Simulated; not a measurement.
# Mn6Ge6Zr, PBEsol: a self-consistent calculation at fixed positions

Program: an electronic-structure code (development build), plane waves with its own PAW datasets. The cell is a slab in vacuum. It was generated, and needn't be a real material.

## Input

Lengths are in Å, energies in eV and positions fractional. Keys for the starting density, mixing and convergence are left out.

```yaml
crystal:
  lattice:
    - [5.081038, 0.0, 0.0]
    - [2.562034, -4.69346, 0.0]
    - [0.0, 0.0, 19.83561]
  atoms:
    - { symbol: Mn, position: [0.49595, 0.52484, 0.134645] }
    - { symbol: Mn, position: [0.000699, 0.525117, 0.13328] }
    - { symbol: Mn, position: [0.497852, 0.043315, 0.134903] }
    - { symbol: Mn, position: [0.505199, 0.061878, 0.337629] }
    - { symbol: Mn, position: [0.98477, 0.582054, 0.343091] }
    - { symbol: Mn, position: [0.490023, 0.573022, 0.342955] }
    - { symbol: Ge, position: [0.355371, 0.381576, 0.236753] }
    - { symbol: Ge, position: [0.660458, 0.724326, 0.24446] }
    - { symbol: Zr, position: [0.989264, 0.069879, 0.240092] }
    - { symbol: Ge, position: [0.004377, 0.013299, 0.10021] }
    - { symbol: Ge, position: [0.009968, 0.076315, 0.37637] }
    - { symbol: Ge, position: [0.334669, 0.343723, 0.035821] }
    - { symbol: Ge, position: [0.67623, 0.670052, 0.033066] }
kpoints:
  mp_grid: { grid: [4, 4, 1], shift: [0.5, 0.5, 0.0] }
magnetization:
  spin_polarized: false
scf:
  occupations: { method: fermi_dirac }
  lower_state_search: "off"
hamiltonian:
  pseudopotentials: { kind: paw }
  xc: pbesol
basis:
  ecutwfc: 420
```

## Result

- Free energy: -52858.1185 eV per cell, -4066.0091 eV per atom (its zero depends on the PAW datasets)
- Energy extrapolated to zero smearing: -52857.7378 eV per cell
- Valence electrons: 186
- k-points at the start of the run: 8
- Spin: not polarised

Electrons near each atom are the smooth valence density's integral over a sphere (radii in Å: Mn 1.40, Ge 1.40, Zr 1.40). The spheres may overlap, only waves up to 11 Å⁻¹ are summed, and the values aren't ionic charges.

| Atom | Electrons |
|---|---|
| Mn 1 | 14.81 |
| Mn 2 | 14.77 |
| Mn 3 | 14.74 |
| Mn 4 | 14.56 |
| Mn 5 | 14.48 |
| Mn 6 | 14.52 |
| Ge 7 | 13.24 |
| Ge 8 | 13.24 |
| Zr 9 | 9.99 |
| Ge 10 | 12.90 |
| Ge 11 | 12.89 |
| Ge 12 | 12.89 |
| Ge 13 | 12.81 |

Long-wave Fourier components of the smooth valence density, as the integral over the cell of the density times exp(-iG·r), in electrons:

| h k l | d, Å | Re | Im |
|---|---|---|---|
| 0 0 1 | 19.836 | 36.2 | -134 |
| 0 0 2 | 9.918 | -31.8 | -18.7 |
| 0 0 3 | 6.612 | 25.6 | -31.5 |
| 0 0 4 | 4.959 | -37.8 | -37.1 |
| 0 1 0 | 4.694 | -16.4 | 1.71 |
| 0 1 1 | 4.567 | -10.7 | 8.82 |
| 0 1 -1 | 4.567 | -14.2 | -9.89 |
| 1 1 0 | 4.477 | -15.4 | 3.50 |
| 1 0 0 | 4.460 | -18.0 | 0.84 |
| 1 1 1 | 4.367 | -7.53 | 13.3 |
| 1 1 -1 | 4.367 | -14.5 | -5.08 |
| 1 0 1 | 4.351 | -10.7 | 12.0 |
| 1 0 -1 | 4.351 | -12.2 | -13.1 |
| 0 1 2 | 4.242 | -2.29 | 5.10 |

This state isn't known to be the ground state. Spin polarisation was switched off, and a magnetic state may lie much lower.
